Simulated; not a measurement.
# S2Fe, a composed functional: a self-consistent calculation at fixed positions

Program: an electronic-structure code (development build), plane waves with its own PAW datasets. The cell is a known structure type with other elements put in, at an estimated volume. It was generated, and needn't be a real material.

## Input

Lengths are in Å, energies in eV and positions fractional. Keys for the starting density, mixing and convergence are left out.

```yaml
crystal:
  lattice:
    - [3.214773, 0.0, 0.0]
    - [-1.607386, 0.928027, 5.72802]
    - [1.607386, -2.78408, 0.0]
  atoms:
    - { symbol: S, position: [0.25, 0.75, 0.25], spin: 0.0 }
    - { symbol: S, position: [0.75, 0.25, 0.75], spin: 0.0 }
    - { symbol: Fe, position: [0.0, 0.0, 0.0], spin: 4.0 }
kpoints:
  mp_grid: { grid: [7, 3, 7], shift: [0, 0, 0] }
magnetization:
  spin_polarized: true
scf:
  occupations: { method: fermi_dirac }
hamiltonian:
  pseudopotentials: { kind: paw }
  xc:
    exchange: hjs_pbesol
    correlation: pbesol
    exx: { coeff: 0.183, omega: 0.235 }
basis:
  ecutwfc: 420
```

## Result

- Free energy: -6232.7612 eV per cell, -2077.5871 eV per atom (its zero depends on the PAW datasets)
- Energy extrapolated to zero smearing: -6232.7288 eV per cell
- Valence electrons: 28
- k-points at the start of the run: 44
- Spin: collinear
- Total spin moment of the cell: about 3.4 μB

Electrons near each atom are the smooth valence density's integral over a sphere (radii in Å: S 1.32, Fe 1.40). The spheres may overlap, only waves up to 11 Å⁻¹ are summed, and the values aren't ionic charges. The spin moments are the program's own, from other spheres that don't overlap.

| Atom | Electrons | Spin moment, μB |
|---|---|---|
| S 1 | 5.29 | 0.03 |
| S 2 | 5.29 | 0.03 |
| Fe 3 | 15.82 | 3.20 |

Long-wave Fourier components of the smooth valence density, as its integral over the cell times exp(-iG·r), in electrons:

| h k l | d, Å | Re | Im |
|---|---|---|---|
| 0 1 0 | 5.728 | 14.3 | 0.00 |
| 0 2 0 | 2.864 | 6.29 | 0.00 |
| 0 0 1 | 2.748 | 10.7 | 0.00 |
| 1 0 0 | 2.748 | 10.7 | 0.00 |
| 1 -1 1 | 2.748 | 10.7 | 0.00 |
| 0 1 -1 | 2.648 | 6.43 | 0.00 |
| 1 0 1 | 2.648 | 6.43 | 0.00 |
| 1 -1 0 | 2.648 | 6.43 | 0.00 |
| 0 1 1 | 2.336 | 12.4 | 0.00 |
| 1 1 0 | 2.336 | 12.4 | 0.00 |
| 1 -2 1 | 2.336 | 12.4 | 0.00 |
| 0 2 -1 | 2.163 | 8.87 | 0.00 |
| 1 1 1 | 2.163 | 8.87 | 0.00 |
| 1 -2 0 | 2.163 | 8.87 | 0.00 |

A later search on this cell and these settings reached a state 27 meV per atom lower, so the state above isn't the ground state.
